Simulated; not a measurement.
# K2ScF6Na, r2SCAN: a self-consistent calculation at fixed positions

Program: an electronic-structure code (development build), plane waves with its own PAW datasets. The cell is strained, with displaced atoms. It was generated, and needn't be a real material.

## Input

Lengths are in Å, energies in eV and positions fractional. Keys for the starting density, mixing and convergence are left out.

```yaml
crystal:
  lattice:
    - [-0.049901, 4.217165, 4.185815]
    - [4.122522, -0.07269, 4.208604]
    - [4.177572, 4.295004, -0.12774]
  atoms:
    - { symbol: K, position: [0.236887, 0.253376, 0.264247] }
    - { symbol: K, position: [0.752764, 0.744554, 0.743427] }
    - { symbol: Sc, position: [0.997797, 0.007098, 0.997637] }
    - { symbol: F, position: [0.76033, 0.237829, 0.236961] }
    - { symbol: F, position: [0.238288, 0.769455, 0.232775] }
    - { symbol: F, position: [0.244199, 0.760232, 0.760593] }
    - { symbol: F, position: [0.76753, 0.236266, 0.769304] }
    - { symbol: F, position: [0.236939, 0.234364, 0.768718] }
    - { symbol: F, position: [0.76262, 0.78125, 0.231411] }
    - { symbol: Na, position: [0.499284, 0.497743, 0.495145] }
kpoints:
  mp_grid: { grid: [4, 4, 4], shift: [0.0, 0.0, 0.5] }
magnetization:
  spin_polarized: false
scf:
  occupations: { method: gaussian, width: 0.0811 }
  lower_state_search: "off"
hamiltonian:
  pseudopotentials: { kind: paw }
  xc: r2scan
basis:
  ecutwfc: 500
```

## Result

- Free energy: -11590.9762 eV per cell, -1159.0976 eV per atom (its zero depends on the PAW datasets)
- Energy extrapolated to zero smearing: -11590.9762 eV per cell
- Valence electrons: 80
- k-points at the start of the run: 32
- Spin: not polarised

Electrons near each atom are the smooth valence density's integral over a sphere (radii in Å: K 1.40, Sc 1.40, F 0.96, Na 1.40). The spheres may overlap, only waves up to 11 Å⁻¹ are summed, and the values aren't ionic charges.

| Atom | Electrons |
|---|---|
| K 1 | 7.79 |
| K 2 | 7.79 |
| Sc 3 | 10.38 |
| F 4 | 6.77 |
| F 5 | 6.75 |
| F 6 | 6.75 |
| F 7 | 6.76 |
| F 8 | 6.76 |
| F 9 | 6.76 |
| Na 10 | 8.51 |

Long-wave Fourier components of the smooth valence density, as its integral over the cell times exp(-iG·r), in electrons:

| h k l | d, Å | Re | Im |
|---|---|---|---|
| 0 0 1 | 4.997 | 3.74 | -0.09 |
| 0 1 0 | 4.910 | 4.42 | -0.57 |
| 1 0 0 | 4.880 | 4.18 | 0.04 |
| 1 1 1 | 4.802 | 5.15 | -0.63 |
| 1 0 1 | 4.290 | 15.4 | 0.62 |
| 1 1 0 | 4.258 | 15.5 | -0.58 |
| 0 1 1 | 4.174 | 15.2 | -0.79 |
| 0 1 -1 | 3.077 | 12.8 | 0.47 |
| 1 0 -1 | 3.018 | 12.2 | 0.49 |
| 1 1 2 | 2.993 | 12.2 | 0.35 |
| 1 -1 0 | 2.991 | 12.1 | 1.35 |
| 2 1 1 | 2.970 | 12.2 | 1.83 |
| 1 2 1 | 2.944 | 12.2 | 0.56 |
| 1 0 2 | 2.611 | -0.70 | -0.07 |

This state isn't known to be the ground state.
